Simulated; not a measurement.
# V6Pd2, PBE: a self-consistent calculation at fixed positions

Program: an electronic-structure code (development build), plane waves with its own PAW datasets. The cell is strained, with displaced atoms. It was generated, and needn't be a real material.

## Input

Lengths are in Å, energies in eV and positions fractional. Keys for the starting density, mixing and convergence are left out.

```yaml
crystal:
  lattice:
    - [4.866563, -0.028885, -0.036851]
    - [-0.028885, 4.854616, -0.167526]
    - [-0.036851, -0.167526, 4.867046]
  atoms:
    - { symbol: V, position: [0.239169, 0.9872, 0.50558] }
    - { symbol: V, position: [0.510343, 0.747693, 0.006532] }
    - { symbol: V, position: [0.755786, 0.001497, 0.513648] }
    - { symbol: V, position: [0.491511, 0.24963, 0.016211] }
    - { symbol: V, position: [0.980359, 0.514508, 0.739558] }
    - { symbol: V, position: [0.020532, 0.523447, 0.231271] }
    - { symbol: Pd, position: [0.975081, 0.005799, 0.993189] }
    - { symbol: Pd, position: [0.51061, 0.508059, 0.488518] }
kpoints:
  mp_grid: { grid: [4, 4, 4], shift: [0.5, 0.0, 0.5] }
magnetization:
  spin_polarized: false
scf:
  occupations: { method: fermi_dirac }
  lower_state_search: "off"
hamiltonian:
  pseudopotentials: { kind: paw }
  xc: pbe
basis:
  ecutwfc: 420
```

## Result

- Free energy: -31420.9262 eV per cell, -3927.6158 eV per atom (its zero depends on the PAW datasets)
- Energy extrapolated to zero smearing: -31420.7477 eV per cell
- Valence electrons: 114
- k-points at the start of the run: 32
- Spin: not polarised

Electrons near each atom are the smooth valence density's integral over a sphere (radii in Å: V 1.40, Pd 1.40). The spheres may overlap, only waves up to 11 Å⁻¹ are summed, and the values aren't ionic charges.

| Atom | Electrons |
|---|---|
| V 1 | 12.31 |
| V 2 | 12.36 |
| V 3 | 12.38 |
| V 4 | 12.33 |
| V 5 | 12.35 |
| V 6 | 12.36 |
| Pd 7 | 17.62 |
| Pd 8 | 17.59 |

Long-wave Fourier components of the smooth valence density, as the integral over the cell of the density times exp(-iG·r), in electrons:

| h k l | d, Å | Re | Im |
|---|---|---|---|
| 1 0 0 | 4.866 | 0.85 | 3.44 |
| 0 0 1 | 4.858 | 0.56 | -0.64 |
| 0 1 0 | 4.846 | 0.00 | 3.56 |
| 0 1 -1 | 3.556 | 6.84 | -4.19 |
| 1 0 -1 | 3.465 | 9.52 | -1.82 |
| 1 -1 0 | 3.455 | 8.62 | 0.10 |
| 1 1 0 | 3.412 | 8.24 | 2.33 |
| 1 0 1 | 3.411 | 3.81 | 3.92 |
| 0 1 1 | 3.318 | 6.52 | 0.83 |
| 1 1 -1 | 2.874 | -5.19 | 3.37 |
| 1 -1 1 | 2.868 | 0.86 | 2.24 |
| 1 -1 -1 | 2.767 | -0.26 | 2.63 |
| 1 1 1 | 2.717 | -0.42 | 2.19 |
| 2 0 0 | 2.433 | 32.1 | 1.00 |

This state isn't known to be the ground state.
